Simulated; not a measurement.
# Ru2PrGe2, PBE: a self-consistent calculation at fixed positions

Program: an electronic-structure code (development build), plane waves with its own PAW datasets. The cell is strained, with displaced atoms. It was generated, and needn't be a real material.

## Input

Lengths are in Å, energies in eV and positions fractional. Keys for the starting density, mixing and convergence are left out.

```yaml
crystal:
  lattice:
    - [-0.047867, 4.205027, 0.045347]
    - [4.197893, -0.047867, 0.005225]
    - [2.068871, 2.025276, -4.894543]
  atoms:
    - { symbol: Ru, position: [0.807303, 0.226766, 0.497642], spin: 2.0 }
    - { symbol: Ru, position: [0.162873, 0.739599, 0.500396], spin: 2.0 }
    - { symbol: Pr, position: [0.020574, 0.042188, 0.006744], spin: 2.0 }
    - { symbol: Ge, position: [0.367552, 0.353757, 0.252693] }
    - { symbol: Ge, position: [0.619018, 0.653156, 0.742998] }
kpoints:
  mp_grid: { grid: [5, 5, 4], shift: [0.5, 0.5, 0.5] }
magnetization:
  spin_polarized: true
scf:
  occupations: { method: methfessel_paxton, width: 0.0447 }
hamiltonian:
  pseudopotentials: { kind: paw }
  xc: pbe
basis:
  ecutwfc: 420
```

## Result

- Free energy: -27282.8072 eV per cell, -5456.5614 eV per atom (its zero depends on the PAW datasets)
- Energy extrapolated to zero smearing: -27282.8071 eV per cell
- Valence electrons: 73
- k-points at the start of the run: 50
- Spin: collinear
- Total spin moment of the cell: about 2.1 μB

Electrons near each atom are the smooth valence density's integral over a sphere (radii in Å: Ru 1.40, Pr 1.40, Ge 1.40). The spheres may overlap, only waves up to 11 Å⁻¹ are summed, and the values aren't ionic charges. The spin moments are the program's own, from other spheres that don't overlap.

| Atom | Electrons | Spin moment, μB |
|---|---|---|
| Ru 1 | 15.63 | -0.06 |
| Ru 2 | 15.62 | -0.05 |
| Pr 3 | 10.50 | 1.98 |
| Ge 4 | 13.68 | 0.00 |
| Ge 5 | 13.80 | 0.00 |

Long-wave Fourier components of the smooth valence density, as its integral over the cell times exp(-iG·r), in electrons:

| h k l | d, Å | Re | Im |
|---|---|---|---|
| 0 0 1 | 4.919 | -17.8 | -0.57 |
| 1 0 0 | 3.896 | 2.43 | -0.69 |
| 0 1 0 | 3.864 | -4.66 | -1.64 |
| 0 1 1 | 3.856 | -11.3 | -2.32 |
| 1 0 1 | 3.836 | -17.7 | -3.17 |
| 1 -1 0 | 3.005 | 7.62 | 2.21 |
| 1 1 1 | 2.937 | 6.76 | -5.27 |
| 1 0 -1 | 2.613 | 9.98 | -0.69 |
| 0 1 -1 | 2.588 | 18.3 | -1.56 |
| 0 1 2 | 2.580 | 16.3 | -1.34 |
| 1 -1 -1 | 2.579 | 20.9 | 0.62 |
| 1 0 2 | 2.559 | 24.2 | 0.72 |
| 1 -1 1 | 2.549 | 15.5 | 0.06 |
| 1 1 0 | 2.541 | 15.7 | 1.27 |

This state isn't known to be the ground state. An open f shell has many self-consistent states, and a run often ends in a higher one.
